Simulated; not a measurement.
# N8Be4Si4, PBE: a self-consistent calculation at fixed positions

Program: an electronic-structure code (development build), plane waves with its own PAW datasets. The cell is strained, with displaced atoms. It was generated, and needn't be a real material.

## Input

Lengths are in Å, energies in eV and positions fractional. Keys for the starting density, mixing and convergence are left out.

```yaml
crystal:
  lattice:
    - [4.994313, -0.022672, 0.093967]
    - [-0.026179, 5.647782, -0.072862]
    - [0.088246, -0.059258, 4.686541]
  atoms:
    - { symbol: "N", position: [0.088199, 0.13311, 0.389825] }
    - { symbol: "N", position: [0.954536, 0.876436, 0.87996] }
    - { symbol: "N", position: [0.43076, 0.658854, 0.871257] }
    - { symbol: "N", position: [0.597335, 0.395485, 0.35583] }
    - { symbol: Be, position: [0.090778, 0.614162, 0.967962] }
    - { symbol: Be, position: [0.92394, 0.414468, 0.500864] }
    - { symbol: Be, position: [0.392762, 0.106448, 0.516432] }
    - { symbol: Be, position: [0.574215, 0.8891, 0.012198] }
    - { symbol: "N", position: [0.055572, 0.638779, 0.381257] }
    - { symbol: "N", position: [0.920465, 0.346545, 0.871892] }
    - { symbol: "N", position: [0.464168, 0.104473, 0.891085] }
    - { symbol: "N", position: [0.566891, 0.903887, 0.395428] }
    - { symbol: Si, position: [0.0748, 0.111741, 0.008091] }
    - { symbol: Si, position: [0.921782, 0.879587, 0.488603] }
    - { symbol: Si, position: [0.43679, 0.597913, 0.499353] }
    - { symbol: Si, position: [0.595607, 0.376545, 0.9911] }
kpoints:
  mp_grid: { grid: [4, 3, 4], shift: [0.0, 0.0, 0.0] }
magnetization:
  spin_polarized: false
scf:
  occupations: { method: fermi_dirac }
  lower_state_search: "off"
hamiltonian:
  pseudopotentials: { kind: paw }
  xc: pbe
basis:
  ecutwfc: 420
```

## Result

- Free energy: -5999.6819 eV per cell, -374.9801 eV per atom (its zero depends on the PAW datasets)
- Energy extrapolated to zero smearing: -5999.6819 eV per cell
- Valence electrons: 64
- k-points at the start of the run: 26
- Spin: not polarised

Electrons near each atom are the smooth valence density's integral over a sphere (radii in Å: N 1.02, Be 1.31, Si 1.40). The spheres may overlap, only waves up to 11 Å⁻¹ are summed, and the values aren't ionic charges.

| Atom | Electrons |
|---|---|
| N 1 | 5.30 |
| N 2 | 5.37 |
| N 3 | 5.21 |
| N 4 | 5.43 |
| Be 5 | 3.20 |
| Be 6 | 3.75 |
| Be 7 | 3.78 |
| Be 8 | 4.18 |
| N 9 | 5.35 |
| N 10 | 5.36 |
| N 11 | 5.28 |
| N 12 | 5.22 |
| Si 13 | 5.84 |
| Si 14 | 5.83 |
| Si 15 | 5.55 |
| Si 16 | 5.62 |

Long-wave Fourier components of the smooth valence density, as the integral over the cell of the density times exp(-iG·r), in electrons:

| h k l | d, Å | Re | Im |
|---|---|---|---|
| 0 1 0 | 5.646 | 2.01 | 0.46 |
| 1 0 0 | 4.992 | 0.18 | 1.23 |
| 0 0 1 | 4.683 | -0.14 | 0.28 |
| 1 -1 0 | 3.756 | -0.65 | -0.96 |
| 1 1 0 | 3.724 | 2.48 | -1.82 |
| 0 1 -1 | 3.650 | 1.67 | -3.10 |
| 0 1 1 | 3.561 | 0.26 | -0.95 |
| 1 0 1 | 3.481 | -0.45 | 0.40 |
| 1 0 -1 | 3.353 | -0.97 | 0.18 |
| 1 -1 1 | 2.996 | -3.36 | -1.22 |
| 1 1 1 | 2.931 | 2.19 | 0.62 |
| 1 1 -1 | 2.899 | 1.27 | -0.95 |
| 1 -1 -1 | 2.867 | 0.83 | 1.30 |
| 0 2 0 | 2.823 | 0.52 | -0.04 |

This state isn't known to be the ground state.
